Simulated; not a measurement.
# Mo3Ru, r2SCAN: a self-consistent calculation at fixed positions

Program: an electronic-structure code (development build), plane waves with its own PAW datasets. The cell is a known structure type with other elements put in, then strained and with its atoms displaced. It was generated, and needn't be a real material.

## Input

Lengths are in Å, energies in eV and positions fractional. Keys for the starting density, mixing and convergence are left out.

```yaml
crystal:
  lattice:
    - [3.883817, 0.005169, 0.050499]
    - [0.005169, 3.919047, -0.082918]
    - [0.050499, -0.082918, 3.973126]
  atoms:
    - { symbol: Mo, position: [0.004752, 0.461783, 0.493551] }
    - { symbol: Mo, position: [0.517353, 0.987753, 0.508922] }
    - { symbol: Mo, position: [0.524794, 0.509004, 0.988569] }
    - { symbol: Ru, position: [0.979402, 0.997766, 0.975982] }
kpoints:
  mp_grid: { grid: [5, 5, 5], shift: [0.5, 0.0, 0.5] }
magnetization:
  spin_polarized: false
scf:
  occupations: { method: gaussian, width: 0.0943 }
  lower_state_search: "off"
hamiltonian:
  pseudopotentials: { kind: paw }
  xc: r2scan
basis:
  ecutwfc: 500
```

## Result

- Free energy: -20792.1352 eV per cell, -5198.0338 eV per atom (its zero depends on the PAW datasets)
- Energy extrapolated to zero smearing: -20792.1246 eV per cell
- Valence electrons: 58
- k-points at the start of the run: 63
- Spin: not polarised

Electrons near each atom are the smooth valence density's integral over a sphere (radii in Å: Mo 1.40, Ru 1.40). The spheres may overlap, only waves up to 11 Å⁻¹ are summed, and the values aren't ionic charges.

| Atom | Electrons |
|---|---|
| Mo 1 | 12.90 |
| Mo 2 | 12.92 |
| Mo 3 | 12.90 |
| Ru 4 | 15.47 |

Long-wave Fourier components of the smooth valence density, as its integral over the cell times exp(-iG·r), in electrons:

| h k l | d, Å | Re | Im |
|---|---|---|---|
| 0 0 1 | 3.970 | 1.92 | 2.66 |
| 0 1 0 | 3.916 | 2.34 | -0.86 |
| 1 0 0 | 3.883 | 2.13 | 3.80 |
| 0 1 -1 | 2.849 | 1.81 | 0.17 |
| 1 0 1 | 2.812 | 1.48 | 1.87 |
| 1 1 0 | 2.762 | 1.81 | -1.48 |
| 1 -1 0 | 2.753 | 2.18 | 3.52 |
| 1 0 -1 | 2.741 | 2.08 | 1.52 |
| 0 1 1 | 2.731 | 1.51 | 3.15 |
| 1 -1 1 | 2.314 | 23.2 | -0.85 |
| 1 1 -1 | 2.279 | 22.9 | -0.52 |
| 1 1 1 | 2.255 | 22.2 | 2.11 |
| 1 -1 -1 | 2.213 | 21.7 | -3.34 |
| 0 0 2 | 1.985 | 18.0 | 2.15 |

This state isn't known to be the ground state.
